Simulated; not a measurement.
# Ca2Ho2, r2SCAN: a self-consistent calculation at fixed positions

Program: an electronic-structure code (development build), plane waves with its own PAW datasets. The cell is a known structure type with other elements put in, at an estimated volume. It was generated, and needn't be a real material.

## Input

Lengths are in Å, energies in eV and positions fractional. Keys for the starting density, mixing and convergence are left out.

```yaml
crystal:
  lattice:
    - [3.75294357, 3.75294357, 0.0]
    - [3.75294357, -3.75294357, 0.0]
    - [0.0, 0.0, 3.75294357]
  atoms:
    - { symbol: Ca, position: [0.0, 0.5, 0.5], spin: 0.0 }
    - { symbol: Ca, position: [0.5, 0.0, 0.5], spin: 0.0 }
    - { symbol: Ho, position: [0.0, 0.0, 0.0], spin: 4.0 }
    - { symbol: Ho, position: [0.5, 0.5, 0.0], spin: -4.0 }
kpoints:
  mp_grid: { grid: [4, 4, 5], shift: [0.0, 0.0, 0.0] }
magnetization:
  spin_polarized: true
scf:
  occupations: { method: tetrahedron }
hamiltonian:
  pseudopotentials: { kind: paw }
  xc: r2scan
basis:
  ecutwfc: 500
```

## Result

- Free energy: -26305.3198 eV per cell, -6576.3300 eV per atom (its zero depends on the PAW datasets)
- Valence electrons: 62
- k-points at the start of the run: 42 (the crystal's symmetry wasn't imposed)
- Spin: collinear
- Total spin moment of the cell: about 0.0 μB

Electrons near each atom are the smooth valence density's integral over a sphere (radii in Å: Ca 1.40, Ho 1.40). The spheres may overlap, only waves up to 11 Å⁻¹ are summed, and the values aren't ionic charges. The spin moments are the program's own, from other spheres that don't overlap.

| Atom | Electrons | Spin moment, μB |
|---|---|---|
| Ca 1 | 8.65 | 0.00 |
| Ca 2 | 8.65 | 0.00 |
| Ho 3 | 18.94 | 3.97 |
| Ho 4 | 18.94 | -3.97 |

Long-wave Fourier components of the smooth valence density, as its integral over the cell times exp(-iG·r), in electrons:

| h k l | d, Å | Re | Im |
|---|---|---|---|
| 1 1 0 | 3.753 | 17.5 | 0.00 |
| 0 0 1 | 3.753 | 17.5 | 0.00 |
| 1 -1 0 | 3.753 | 17.5 | 0.00 |
| 2 0 0 | 2.654 | 34.5 | 0.00 |
| 0 2 0 | 2.654 | 34.5 | 0.00 |
| 1 1 1 | 2.654 | 34.5 | 0.00 |
| 1 1 -1 | 2.654 | 34.5 | 0.00 |
| 1 -1 1 | 2.654 | 34.5 | 0.00 |
| 1 -1 -1 | 2.654 | 34.5 | 0.00 |
| 2 0 1 | 2.167 | 12.4 | 0.00 |
| 2 0 -1 | 2.167 | 12.4 | 0.00 |
| 0 2 1 | 2.167 | 12.4 | 0.00 |
| 0 2 -1 | 2.167 | 12.4 | 0.00 |
| 2 2 0 | 1.877 | 24.1 | 0.00 |

This state isn't known to be the ground state. An open f shell has many self-consistent states, and a run often ends in a higher one.
